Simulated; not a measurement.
# CoNbSnSeY, PBE: a self-consistent calculation at fixed positions

Program: an electronic-structure code (development build), plane waves with its own PAW datasets. The cell is a stack of two films. It was generated, and needn't be a real material.

## Input

Lengths are in Å, energies in eV and positions fractional. Keys for the starting density, mixing and convergence are left out.

```yaml
crystal:
  lattice:
    - [4.130668, -0.03536, 0.023237]
    - [2.034711, 3.459194, -0.077769]
    - [0.041404, -0.183909, 7.325906]
  atoms:
    - { symbol: Co, position: [0.477844, 0.087658, 0.359024] }
    - { symbol: Nb, position: [0.1416, 0.762212, 0.247207] }
    - { symbol: Sn, position: [0.813954, 0.419598, 0.127253] }
    - { symbol: Se, position: [0.961905, 0.381451, 0.849025] }
    - { symbol: "Y", position: [0.299598, 0.725647, 0.62679] }
kpoints:
  mp_grid: { grid: [5, 5, 3], shift: [0.0, 0.0, 0.0] }
magnetization:
  spin_polarized: false
scf:
  occupations: { method: fermi_dirac }
  lower_state_search: "off"
hamiltonian:
  pseudopotentials: { kind: paw }
  xc: pbe
basis:
  ecutwfc: 420
```

## Result

- Free energy: -25016.9959 eV per cell, -5003.3992 eV per atom (its zero depends on the PAW datasets)
- Energy extrapolated to zero smearing: -25016.9272 eV per cell
- Valence electrons: 71
- k-points at the start of the run: 38
- Spin: not polarised

Electrons near each atom are the smooth valence density's integral over a sphere (radii in Å: Co 1.39, Nb 1.40, Sn 1.40, Se 1.40, Y 1.40). The spheres may overlap, only waves up to 11 Å⁻¹ are summed, and the values aren't ionic charges.

| Atom | Electrons |
|---|---|
| Co 1 | 16.86 |
| Nb 2 | 11.90 |
| Sn 3 | 13.16 |
| Se 4 | 15.56 |
| Y 5 | 8.94 |

Long-wave Fourier components of the smooth valence density, as its integral over the cell times exp(-iG·r), in electrons:

| h k l | d, Å | Re | Im |
|---|---|---|---|
| 0 0 1 | 7.318 | 0.78 | -14.2 |
| 0 0 2 | 3.659 | -15.3 | 8.99 |
| 1 0 0 | 3.577 | 4.98 | -2.75 |
| 1 1 0 | 3.524 | -5.47 | -10.2 |
| 0 1 0 | 3.473 | -5.50 | -5.68 |
| 1 0 1 | 3.259 | 18.6 | 22.9 |
| 0 1 -1 | 3.201 | -17.8 | 4.28 |
| 1 1 -1 | 3.196 | -9.62 | -15.5 |
| 1 0 -1 | 3.170 | 17.8 | 1.14 |
| 1 1 1 | 3.155 | 11.0 | -12.5 |
| 0 1 1 | 3.078 | -14.9 | -17.5 |
| 1 0 2 | 2.604 | -2.84 | 0.20 |
| 0 1 -2 | 2.585 | -13.1 | -12.0 |
| 1 1 -2 | 2.560 | 3.40 | 19.3 |

This state isn't known to be the ground state.
